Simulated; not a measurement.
# P2ScAl2, r2SCAN: a self-consistent calculation at fixed positions

Program: an electronic-structure code (development build), plane waves with its own PAW datasets. The cell is a known structure type with other elements put in, then strained and with its atoms displaced. It was generated, and needn't be a real material.

## Input

Lengths are in Å, energies in eV and positions fractional. Keys for the starting density, mixing and convergence are left out.

```yaml
crystal:
  lattice:
    - [0.027714, 4.151261, -0.050668]
    - [4.018663, 0.027714, 0.030043]
    - [1.984512, 2.154717, -5.317475]
  atoms:
    - { symbol: P, position: [0.395451, 0.399547, 0.227804] }
    - { symbol: P, position: [0.622304, 0.625419, 0.770346] }
    - { symbol: Sc, position: [0.999807, 0.005947, 0.991361] }
    - { symbol: Al, position: [0.744234, 0.249251, 0.509346] }
    - { symbol: Al, position: [0.244333, 0.746172, 0.506007] }
kpoints:
  mp_grid: { grid: [5, 5, 4], shift: [0.5, 0.5, 0.0] }
magnetization:
  spin_polarized: false
scf:
  occupations: { method: fermi_dirac, width: 0.0592 }
  lower_state_search: "off"
hamiltonian:
  pseudopotentials: { kind: paw }
  xc: r2scan
basis:
  ecutwfc: 500
```

## Result

- Free energy: -4740.4494 eV per cell, -948.0899 eV per atom (its zero depends on the PAW datasets)
- Energy extrapolated to zero smearing: -4740.4266 eV per cell
- Valence electrons: 27
- k-points at the start of the run: 51
- Spin: not polarised

Electrons near each atom are the smooth valence density's integral over a sphere (radii in Å: P 1.39, Sc 1.40, Al 1.40). The spheres may overlap, only waves up to 11 Å⁻¹ are summed, and the values aren't ionic charges.

| Atom | Electrons |
|---|---|
| P 1 | 4.67 |
| P 2 | 4.75 |
| Sc 3 | 9.32 |
| Al 4 | 2.24 |
| Al 5 | 2.25 |

Long-wave Fourier components of the smooth valence density, as its integral over the cell times exp(-iG·r), in electrons:

| h k l | d, Å | Re | Im |
|---|---|---|---|
| 0 0 1 | 5.306 | 6.17 | 0.69 |
| 1 0 1 | 3.898 | 3.46 | 0.65 |
| 1 0 0 | 3.833 | 3.46 | 0.23 |
| 0 1 0 | 3.776 | 3.43 | 0.04 |
| 0 1 1 | 3.739 | 3.55 | 0.42 |
| 1 1 1 | 2.907 | 8.64 | -0.34 |
| 1 -1 0 | 2.867 | 8.54 | 0.29 |
| 1 0 2 | 2.725 | 7.26 | 0.58 |
| 0 1 -1 | 2.675 | 7.03 | -0.65 |
| 1 0 -1 | 2.660 | 7.01 | -0.40 |
| 0 0 2 | 2.653 | 3.41 | 0.51 |
| 0 1 2 | 2.635 | 6.94 | 0.32 |
| 1 1 2 | 2.556 | 5.89 | 0.36 |
| 1 -1 1 | 2.552 | 5.90 | 0.49 |

This state isn't known to be the ground state.
